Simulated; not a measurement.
# Lu2Be2, PBE: a self-consistent calculation at fixed positions

Program: an electronic-structure code (development build), plane waves with its own PAW datasets. The cell is a known structure type with other elements put in, at an estimated volume. It was generated, and needn't be a real material.

## Input

Lengths are in Å, energies in eV and positions fractional. Keys for the starting density, mixing and convergence are left out.

```yaml
crystal:
  lattice:
    - [4.093887, 0.0, 0.0]
    - [2.046944, -4.880454, 0.0]
    - [0.0, 0.0, -3.654646]
  atoms:
    - { symbol: Lu, position: [0.132, 0.736, 0.75] }
    - { symbol: Lu, position: [0.868, 0.264, 0.25] }
    - { symbol: Be, position: [0.422, 0.156, 0.75] }
    - { symbol: Be, position: [0.578, 0.844, 0.25] }
kpoints:
  mp_grid: { grid: [5, 4, 5], shift: [0.5, 0.0, 0.0] }
magnetization:
  spin_polarized: false
scf:
  occupations: { method: fermi_dirac, width: 0.0128 }
  lower_state_search: "off"
hamiltonian:
  pseudopotentials: { kind: paw }
  xc: pbe
basis:
  ecutwfc: 420
```

## Result

- Free energy: -29649.6973 eV per cell, -7412.4243 eV per atom (its zero depends on the PAW datasets)
- Energy extrapolated to zero smearing: -29649.6964 eV per cell
- Valence electrons: 54
- k-points at the start of the run: 33
- Spin: not polarised

Electrons near each atom are the smooth valence density's integral over a sphere (radii in Å: Lu 1.40, Be 1.31). The spheres may overlap, only waves up to 11 Å⁻¹ are summed, and the values aren't ionic charges.

| Atom | Electrons |
|---|---|
| Lu 1 | 22.93 |
| Lu 2 | 22.93 |
| Be 3 | 1.89 |
| Be 4 | 1.89 |

Long-wave Fourier components of the smooth valence density, as its integral over the cell times exp(-iG·r), in electrons:

| h k l | d, Å | Re | Im |
|---|---|---|---|
| 0 1 0 | 4.880 | -2.20 | 0.00 |
| 1 0 0 | 3.775 | 24.3 | 0.00 |
| 1 1 0 | 3.775 | 24.4 | 0.00 |
| 0 1 1 | 2.925 | -32.7 | 0.00 |
| 0 1 -1 | 2.925 | 32.7 | 0.00 |
| 1 0 1 | 2.626 | 23.6 | 0.00 |
| 1 0 -1 | 2.626 | -23.6 | 0.00 |
| 1 1 1 | 2.626 | -23.6 | 0.00 |
| 1 1 -1 | 2.626 | 23.6 | 0.00 |
| 1 2 0 | 2.547 | -24.6 | 0.00 |
| 1 -1 0 | 2.547 | -24.6 | 0.00 |
| 0 2 0 | 2.440 | -29.8 | 0.00 |
| 1 2 1 | 2.090 | -16.0 | 0.00 |
| 1 2 -1 | 2.090 | 16.0 | 0.00 |

This state isn't known to be the ground state.
